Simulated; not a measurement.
# In2Sb4S8Br2, PBE: a self-consistent calculation at fixed positions

Program: an electronic-structure code (development build), plane waves with its own PAW datasets. The cell is a slab in vacuum. It was generated, and needn't be a real material.

## Input

Lengths are in Å, energies in eV and positions fractional. Keys for the starting density, mixing and convergence are left out.

```yaml
crystal:
  lattice:
    - [3.883393, 0.0, 0.0]
    - [1.63187, -11.282779, 0.0]
    - [0.0, 0.0, 17.600088]
  atoms:
    - { symbol: In, position: [0.115957, 0.14613, 0.367458] }
    - { symbol: In, position: [0.489033, 0.37738, 0.278074] }
    - { symbol: Sb, position: [0.856068, 0.850799, 0.503602] }
    - { symbol: Sb, position: [0.860927, 0.686095, 0.142653] }
    - { symbol: Sb, position: [0.348712, 0.56147, 0.497304] }
    - { symbol: Sb, position: [0.183726, 0.966127, 0.145752] }
    - { symbol: S, position: [0.058489, 0.400052, 0.372527] }
    - { symbol: S, position: [0.642563, 0.126484, 0.278246] }
    - { symbol: S, position: [0.297342, 0.828019, 0.048851] }
    - { symbol: S, position: [0.572513, 0.081855, 0.055894] }
    - { symbol: S, position: [0.794539, 0.671448, 0.420857] }
    - { symbol: S, position: [0.821454, 0.873436, 0.240108] }
    - { symbol: S, position: [0.189706, 0.929762, 0.394165] }
    - { symbol: S, position: [0.409951, 0.628449, 0.240279] }
    - { symbol: Br, position: [0.652761, 0.210076, 0.502745] }
    - { symbol: Br, position: [0.002516, 0.36907, 0.14773] }
kpoints:
  mp_grid: { grid: [5, 2, 1], shift: [0.0, 0.5, 0.0] }
magnetization:
  spin_polarized: false
scf:
  occupations: { method: fermi_dirac }
  lower_state_search: "off"
hamiltonian:
  pseudopotentials: { kind: paw }
  xc: pbe
basis:
  ecutwfc: 420
```

## Result

- Free energy: -49917.2332 eV per cell, -3119.8271 eV per atom (its zero depends on the PAW datasets)
- Energy extrapolated to zero smearing: -49917.1074 eV per cell
- Valence electrons: 148
- k-points at the start of the run: 5
- Spin: not polarised

Electrons near each atom are the smooth valence density's integral over a sphere (radii in Å: In 1.40, Sb 1.40, S 1.32, Br 1.40). The spheres may overlap, only waves up to 11 Å⁻¹ are summed, and the values aren't ionic charges.

| Atom | Electrons |
|---|---|
| In 1 | 11.38 |
| In 2 | 11.31 |
| Sb 3 | 12.86 |
| Sb 4 | 12.81 |
| Sb 5 | 12.82 |
| Sb 6 | 13.01 |
| S 7 | 5.27 |
| S 8 | 5.28 |
| S 9 | 5.23 |
| S 10 | 4.97 |
| S 11 | 5.16 |
| S 12 | 5.15 |
| S 13 | 5.20 |
| S 14 | 5.16 |
| Br 15 | 5.98 |
| Br 16 | 5.97 |

Long-wave Fourier components of the smooth valence density, as its integral over the cell times exp(-iG·r), in electrons:

| h k l | d, Å | Re | Im |
|---|---|---|---|
| 0 0 1 | 17.600 | -27.7 | -82.2 |
| 0 1 0 | 11.283 | 8.95 | 13.5 |
| 0 1 1 | 9.499 | 8.93 | -0.24 |
| 0 1 -1 | 9.499 | 10.5 | 8.51 |
| 0 0 2 | 8.800 | 10.0 | -7.97 |
| 0 1 2 | 6.939 | 27.4 | 11.7 |
| 0 1 -2 | 6.939 | -17.2 | 21.8 |
| 0 0 3 | 5.867 | -33.5 | -15.8 |
| 0 2 0 | 5.641 | 1.18 | 1.97 |
| 0 2 1 | 5.372 | 4.24 | 1.80 |
| 0 2 -1 | 5.372 | -1.22 | 5.37 |
| 0 1 3 | 5.205 | 11.8 | -43.0 |
| 0 1 -3 | 5.205 | -2.37 | -19.2 |
| 0 2 2 | 4.749 | 3.67 | -7.44 |

This state isn't known to be the ground state.
